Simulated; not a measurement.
# Ge4Ca2Zr4, PBEsol with spin-orbit coupling: a self-consistent calculation at fixed positions

Program: an electronic-structure code (development build), plane waves with its own PAW datasets. The cell is a known structure type with other elements put in, at an estimated volume. It was generated, and needn't be a real material.

## Input

Lengths are in Å, energies in eV and positions fractional. Keys for the starting density, mixing and convergence are left out.

```yaml
crystal:
  lattice:
    - [4.325475, 0.0, 0.0]
    - [0.0, 4.325475, 0.0]
    - [0.0, 0.0, 10.67381]
  atoms:
    - { symbol: Ge, position: [0.25, 0.25, 0.368] }
    - { symbol: Ge, position: [0.75, 0.75, 0.632] }
    - { symbol: Ca, position: [0.25, 0.25, 0.749] }
    - { symbol: Ca, position: [0.75, 0.75, 0.251] }
    - { symbol: Zr, position: [0.25, 0.25, 0.108] }
    - { symbol: Zr, position: [0.75, 0.75, 0.892] }
    - { symbol: Ge, position: [0.75, 0.25, 0.0] }
    - { symbol: Ge, position: [0.25, 0.75, 0.0] }
    - { symbol: Zr, position: [0.75, 0.25, 0.5] }
    - { symbol: Zr, position: [0.25, 0.75, 0.5] }
kpoints:
  mp_grid: { grid: [4, 4, 2], shift: [0.5, 0.5, 0.0] }
magnetization:
  noncollinear: true
  spin_orbit: true
scf:
  occupations: { method: fermi_dirac }
hamiltonian:
  pseudopotentials: { kind: paw_fr }
  xc: pbesol
basis:
  ecutwfc: 420
```

## Result

- Free energy: -37120.9289 eV per cell, -3712.0929 eV per atom (its zero depends on the PAW datasets)
- Energy extrapolated to zero smearing: -37120.7788 eV per cell
- Valence electrons: 124
- k-points at the start of the run: 6
- Spin: spinor wavefunctions, with every site's spin moment under 0.01 μB

Electrons near each atom are the smooth valence density's integral over a sphere (radii in Å: Ge 1.40, Ca 1.40, Zr 1.40). The spheres may overlap, only waves up to 11 Å⁻¹ are summed, and the values aren't ionic charges.

| Atom | Electrons |
|---|---|
| Ge 1 | 13.42 |
| Ge 2 | 13.42 |
| Ca 3 | 8.50 |
| Ca 4 | 8.50 |
| Zr 5 | 10.55 |
| Zr 6 | 10.55 |
| Ge 7 | 13.60 |
| Ge 8 | 13.60 |
| Zr 9 | 10.43 |
| Zr 10 | 10.43 |

Long-wave Fourier components of the smooth valence density, as its integral over the cell times exp(-iG·r), in electrons:

| h k l | d, Å | Re | Im |
|---|---|---|---|
| 0 0 1 | 10.674 | 3.57 | 0.00 |
| 0 0 2 | 5.337 | 29.2 | 0.00 |
| 0 1 1 | 4.009 | -12.6 | 0.00 |
| 0 1 -1 | 4.009 | 12.6 | 0.00 |
| 1 0 1 | 4.009 | -12.6 | 0.00 |
| 1 0 -1 | 4.009 | 12.6 | 0.00 |
| 0 0 3 | 3.558 | 17.9 | 0.00 |
| 0 1 2 | 3.360 | 7.27 | 0.00 |
| 0 1 -2 | 3.360 | -7.27 | 0.00 |
| 1 0 2 | 3.360 | 7.27 | 0.00 |
| 1 0 -2 | 3.360 | -7.27 | 0.00 |
| 1 1 0 | 3.059 | -11.5 | 0.00 |
| 1 -1 0 | 3.059 | 11.5 | 0.00 |
| 1 1 1 | 2.940 | 11.7 | 0.00 |

This state isn't known to be the ground state.
